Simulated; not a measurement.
# Zn2Te2N4H8, r2SCAN: a self-consistent calculation at fixed positions

Program: an electronic-structure code (development build), plane waves with its own PAW datasets. The cell comes from a database entry, at a slightly scaled volume.

## Input

Lengths are in Å, energies in eV and positions fractional. Keys for the starting density, mixing and convergence are left out.

```yaml
crystal:
  lattice:
    - [4.273513, 0.0, 0.0]
    - [0.0, 6.989626, 0.0]
    - [-1.147164, 0.0, 7.3023]
  atoms:
    - { symbol: Zn, position: [0.7668, 0.9555, 0.5505] }
    - { symbol: Zn, position: [0.2332, 0.4555, 0.4495] }
    - { symbol: Te, position: [0.78305, 0.3284, 0.62736] }
    - { symbol: Te, position: [0.21695, 0.8284, 0.37264] }
    - { symbol: "N", position: [0.831, 0.836, 0.8168] }
    - { symbol: "N", position: [0.169, 0.336, 0.1832] }
    - { symbol: H, position: [0.812, 0.689093, 0.805491] }
    - { symbol: H, position: [0.188, 0.189093, 0.194509] }
    - { symbol: H, position: [0.057964, 0.866337, 0.880531] }
    - { symbol: H, position: [0.942036, 0.366337, 0.119469] }
    - { symbol: "N", position: [0.606, 0.904, 0.9323] }
    - { symbol: "N", position: [0.394, 0.404, 0.0677] }
    - { symbol: H, position: [0.602, 0.0404, 0.9186] }
    - { symbol: H, position: [0.398, 0.5404, 0.0814] }
    - { symbol: H, position: [0.7532, 0.8815, 0.0581] }
    - { symbol: H, position: [0.2468, 0.3815, 0.9419] }
kpoints:
  mp_grid: { grid: [4, 3, 3], shift: [0.5, 0.0, 0.0] }
magnetization:
  spin_polarized: false
scf:
  occupations: { method: fermi_dirac }
  lower_state_search: "off"
hamiltonian:
  pseudopotentials: { kind: paw }
  xc: r2scan
basis:
  ecutwfc: 500
```

## Result

- Free energy: -22311.0082 eV per cell, -1394.4380 eV per atom (its zero depends on the PAW datasets)
- Energy extrapolated to zero smearing: -22311.0082 eV per cell
- Valence electrons: 84
- k-points at the start of the run: 12
- Spin: not polarised

Electrons near each atom are the smooth valence density's integral over a sphere (radii in Å: Zn 1.40, Te 1.40, N 1.02, H 0.66). The spheres may overlap, only waves up to 11 Å⁻¹ are summed, and the values aren't ionic charges.

| Atom | Electrons |
|---|---|
| Zn 1 | 11.27 |
| Zn 2 | 11.27 |
| Te 3 | 14.22 |
| Te 4 | 14.22 |
| N 5 | 5.48 |
| N 6 | 5.48 |
| H 7 | 0.93 |
| H 8 | 0.93 |
| H 9 | 0.94 |
| H 10 | 0.94 |
| N 11 | 5.49 |
| N 12 | 5.49 |
| H 13 | 1.09 |
| H 14 | 1.09 |
| H 15 | 0.92 |
| H 16 | 0.92 |

Long-wave Fourier components of the smooth valence density, as its integral over the cell times exp(-iG·r), in electrons:

| h k l | d, Å | Re | Im |
|---|---|---|---|
| 0 0 1 | 7.302 | -23.9 | 0.00 |
| 0 1 1 | 5.049 | 4.26 | 4.89 |
| 0 1 -1 | 5.049 | -4.26 | -4.89 |
| 1 0 0 | 4.222 | 5.18 | 0.00 |
| 1 0 -1 | 3.929 | 21.8 | 0.00 |
| 0 0 2 | 3.651 | 15.0 | 0.00 |
| 1 1 0 | 3.614 | 4.08 | 15.7 |
| 1 -1 0 | 3.614 | -4.08 | 15.7 |
| 0 2 0 | 3.495 | 2.85 | 42.3 |
| 1 0 1 | 3.431 | -37.4 | 0.00 |
| 1 1 -1 | 3.425 | -13.1 | -2.43 |
| 1 -1 -1 | 3.425 | 13.1 | -2.43 |
| 0 1 2 | 3.236 | -23.2 | 7.53 |
| 0 1 -2 | 3.236 | 23.2 | -7.53 |

This state isn't known to be the ground state.
